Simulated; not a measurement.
# Ba4Br8, a composed functional: a self-consistent calculation at fixed positions

Program: an electronic-structure code (development build), plane waves with its own PAW datasets. The cell matches entry 1563114 of the Crystallography Open Database, at 0.972 times its volume per atom.

## Input

Lengths are in Å, energies in eV and positions fractional. Keys for the starting density, mixing and convergence are left out.

```yaml
crystal:
  lattice:
    - [8.1978, 0.0, 0.0]
    - [0.0, 4.913271, 0.0]
    - [0.0, 0.0, 9.833081]
  atoms:
    - { symbol: Ba, position: [0.2491, 0.25, 0.1179] }
    - { symbol: Ba, position: [0.2509, 0.75, 0.6179] }
    - { symbol: Ba, position: [0.7491, 0.25, 0.3821] }
    - { symbol: Ba, position: [0.7509, 0.75, 0.8821] }
    - { symbol: Br, position: [0.1431, 0.25, 0.4299] }
    - { symbol: Br, position: [0.3569, 0.75, 0.9299] }
    - { symbol: Br, position: [0.6431, 0.25, 0.0701] }
    - { symbol: Br, position: [0.8569, 0.75, 0.5701] }
    - { symbol: Br, position: [0.0287, 0.25, 0.8293] }
    - { symbol: Br, position: [0.4713, 0.75, 0.3293] }
    - { symbol: Br, position: [0.5287, 0.25, 0.6707] }
    - { symbol: Br, position: [0.9713, 0.75, 0.1707] }
kpoints:
  mp_grid: { grid: [3, 4, 2], shift: [0.0, 0.5, 0.0] }
magnetization:
  spin_polarized: false
scf:
  occupations: { method: methfessel_paxton, width: 0.046 }
  lower_state_search: "off"
hamiltonian:
  pseudopotentials: { kind: paw }
  xc: { exchange: { b88: 0.86, rpbe: 0.14 }, correlation: pbe }
basis:
  ecutwfc: 420
```

## Result

- Free energy: -46265.1612 eV per cell, -3855.4301 eV per atom (its zero depends on the PAW datasets)
- Energy extrapolated to zero smearing: -46265.1612 eV per cell
- Valence electrons: 96
- k-points at the start of the run: 8
- Spin: not polarised

Electrons near each atom are the smooth valence density's integral over a sphere (radii in Å: Ba 1.40, Br 1.40). The spheres may overlap, only waves up to 11 Å⁻¹ are summed, and the values aren't ionic charges.

| Atom | Electrons |
|---|---|
| Ba 1 | 7.33 |
| Ba 2 | 7.33 |
| Ba 3 | 7.33 |
| Ba 4 | 7.33 |
| Br 5 | 6.16 |
| Br 6 | 6.16 |
| Br 7 | 6.16 |
| Br 8 | 6.16 |
| Br 9 | 6.11 |
| Br 10 | 6.11 |
| Br 11 | 6.11 |
| Br 12 | 6.11 |

Long-wave Fourier components of the smooth valence density, as its integral over the cell times exp(-iG·r), in electrons:

| h k l | d, Å | Re | Im |
|---|---|---|---|
| 1 0 1 | 6.297 | -2.04 | 0.00 |
| 1 0 -1 | 6.297 | -2.04 | 0.00 |
| 0 0 2 | 4.917 | 4.27 | 0.00 |
| 0 1 1 | 4.395 | -6.70 | 0.00 |
| 0 1 -1 | 4.395 | 6.70 | 0.00 |
| 1 0 2 | 4.216 | -7.86 | 0.00 |
| 1 0 -2 | 4.216 | 7.86 | 0.00 |
| 2 0 0 | 4.099 | -8.53 | 0.00 |
| 1 1 1 | 3.874 | -4.21 | 0.00 |
| 1 1 -1 | 3.874 | -4.21 | 0.00 |
| 1 -1 1 | 3.874 | 4.21 | 0.00 |
| 1 -1 -1 | 3.874 | 4.21 | 0.00 |
| 2 0 1 | 3.783 | -1.98 | 0.00 |
| 2 0 -1 | 3.783 | 1.98 | 0.00 |

This state isn't known to be the ground state.
